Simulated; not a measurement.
# Ru4Hg4Ce4, PBE: a self-consistent calculation at fixed positions

Program: an electronic-structure code (development build), plane waves with its own PAW datasets. The cell is a known structure type with other elements put in, then strained and with its atoms displaced. It was generated, and needn't be a real material.

## Input

Lengths are in Å, energies in eV and positions fractional. Keys for the starting density, mixing and convergence are left out.

```yaml
crystal:
  lattice:
    - [7.16359, 0.160702, -0.03521]
    - [0.099611, 4.638297, -0.055738]
    - [-0.037434, -0.095601, 8.308885]
  atoms:
    - { symbol: Ru, position: [0.11355, 0.217195, 0.604114] }
    - { symbol: Ru, position: [0.357434, 0.767307, 0.025346] }
    - { symbol: Ru, position: [0.646501, 0.242058, 0.928764] }
    - { symbol: Ru, position: [0.863874, 0.762528, 0.45166] }
    - { symbol: Hg, position: [0.753469, 0.243812, 0.578265] }
    - { symbol: Hg, position: [0.694896, 0.758585, 0.075983] }
    - { symbol: Hg, position: [0.275185, 0.28256, 0.906975] }
    - { symbol: Hg, position: [0.246743, 0.768842, 0.353876] }
    - { symbol: Ce, position: [0.53987, 0.24486, 0.298294] }
    - { symbol: Ce, position: [0.048033, 0.763007, 0.79885] }
    - { symbol: Ce, position: [0.993394, 0.234461, 0.191611] }
    - { symbol: Ce, position: [0.465254, 0.772604, 0.699726] }
kpoints:
  mp_grid: { grid: [3, 4, 2], shift: [0.5, 0.5, 0.0] }
magnetization:
  spin_polarized: false
scf:
  occupations: { method: fermi_dirac, width: 0.0659 }
  lower_state_search: "off"
hamiltonian:
  pseudopotentials: { kind: paw }
  xc: pbe
basis:
  ecutwfc: 420
```

## Result

- Free energy: -105068.1543 eV per cell, -8755.6795 eV per atom (its zero depends on the PAW datasets)
- Energy extrapolated to zero smearing: -105067.9759 eV per cell
- Valence electrons: 192
- k-points at the start of the run: 12
- Spin: not polarised

Electrons near each atom are the smooth valence density's integral over a sphere (radii in Å: Ru 1.40, Hg 1.40, Ce 1.40). The spheres may overlap, only waves up to 11 Å⁻¹ are summed, and the values aren't ionic charges.

| Atom | Electrons |
|---|---|
| Ru 1 | 15.03 |
| Ru 2 | 15.31 |
| Ru 3 | 15.03 |
| Ru 4 | 14.95 |
| Hg 5 | 18.90 |
| Hg 6 | 18.92 |
| Hg 7 | 19.01 |
| Hg 8 | 18.70 |
| Ce 9 | 9.35 |
| Ce 10 | 9.50 |
| Ce 11 | 9.28 |
| Ce 12 | 9.37 |

Long-wave Fourier components of the smooth valence density, as its integral over the cell times exp(-iG·r), in electrons:

| h k l | d, Å | Re | Im |
|---|---|---|---|
| 0 0 1 | 8.307 | 7.01 | 4.63 |
| 1 0 0 | 7.158 | -5.54 | -1.41 |
| 1 0 -1 | 5.446 | -33.7 | -10.9 |
| 1 0 1 | 5.400 | -25.8 | -6.40 |
| 0 1 0 | 4.634 | 8.59 | 0.42 |
| 0 0 2 | 4.153 | 29.5 | 3.77 |
| 0 1 -1 | 4.087 | -31.1 | 5.08 |
| 0 1 1 | 4.008 | 22.2 | 2.40 |
| 1 1 0 | 3.970 | 10.4 | -3.39 |
| 1 -1 0 | 3.815 | -6.99 | 5.02 |
| 1 1 -1 | 3.617 | -15.1 | 3.27 |
| 1 0 -2 | 3.606 | -33.5 | 23.1 |
| 2 0 0 | 3.579 | -37.0 | -7.77 |
| 1 0 2 | 3.579 | 21.5 | 11.5 |

This state isn't known to be the ground state.
